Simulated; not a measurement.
# BiY, a composed functional: a self-consistent calculation at fixed positions

Program: an electronic-structure code (development build), plane waves with its own PAW datasets. The cell is a known structure type with other elements put in, at an estimated volume. It was generated, and needn't be a real material.

## Input

Lengths are in Å, energies in eV and positions fractional. Keys for the starting density, mixing and convergence are left out.

```yaml
crystal:
  lattice:
    - [0.0, 3.077601, 3.077601]
    - [3.077601, 0.0, 3.077601]
    - [3.077601, 3.077601, 0.0]
  atoms:
    - { symbol: Bi, position: [0.0, 0.0, 0.0] }
    - { symbol: "Y", position: [0.5, 0.5, 0.5] }
kpoints:
  mp_grid: { grid: [5, 5, 5], shift: [0.0, 0.0, 0.0] }
magnetization:
  spin_polarized: false
scf:
  occupations: { method: gaussian, width: 0.0144 }
  lower_state_search: "off"
hamiltonian:
  pseudopotentials: { kind: paw }
  xc: { exchange: r2scan, correlation: pbesol }
basis:
  ecutwfc: 500
```

## Result

- Free energy: -16294.7054 eV per cell, -8147.3527 eV per atom (its zero depends on the PAW datasets)
- Energy extrapolated to zero smearing: -16294.7052 eV per cell
- Valence electrons: 26
- k-points at the start of the run: 10
- Spin: not polarised

Electrons near each atom are the smooth valence density's integral over a sphere (radii in Å: Bi 1.40, Y 1.40). The spheres may overlap, only waves up to 11 Å⁻¹ are summed, and the values aren't ionic charges.

| Atom | Electrons |
|---|---|
| Bi 1 | 13.20 |
| Y 2 | 8.83 |

Long-wave Fourier components of the smooth valence density, as its integral over the cell times exp(-iG·r), in electrons:

| h k l | d, Å | Re | Im |
|---|---|---|---|
| 0 0 1 | 3.554 | 3.24 | 0.00 |
| 0 1 0 | 3.554 | 3.24 | 0.00 |
| 1 0 0 | 3.554 | 3.24 | 0.00 |
| 1 1 1 | 3.554 | 3.24 | 0.00 |
| 0 1 1 | 3.078 | 13.5 | 0.00 |
| 1 0 1 | 3.078 | 13.5 | 0.00 |
| 1 1 0 | 3.078 | 13.5 | 0.00 |
| 0 1 -1 | 2.176 | 8.34 | 0.00 |
| 1 0 -1 | 2.176 | 8.34 | 0.00 |
| 1 1 2 | 2.176 | 8.34 | 0.00 |
| 1 2 1 | 2.176 | 8.34 | 0.00 |
| 1 -1 0 | 2.176 | 8.34 | 0.00 |
| 2 1 1 | 2.176 | 8.34 | 0.00 |
| 0 1 2 | 1.856 | 1.20 | 0.00 |

This state isn't known to be the ground state.
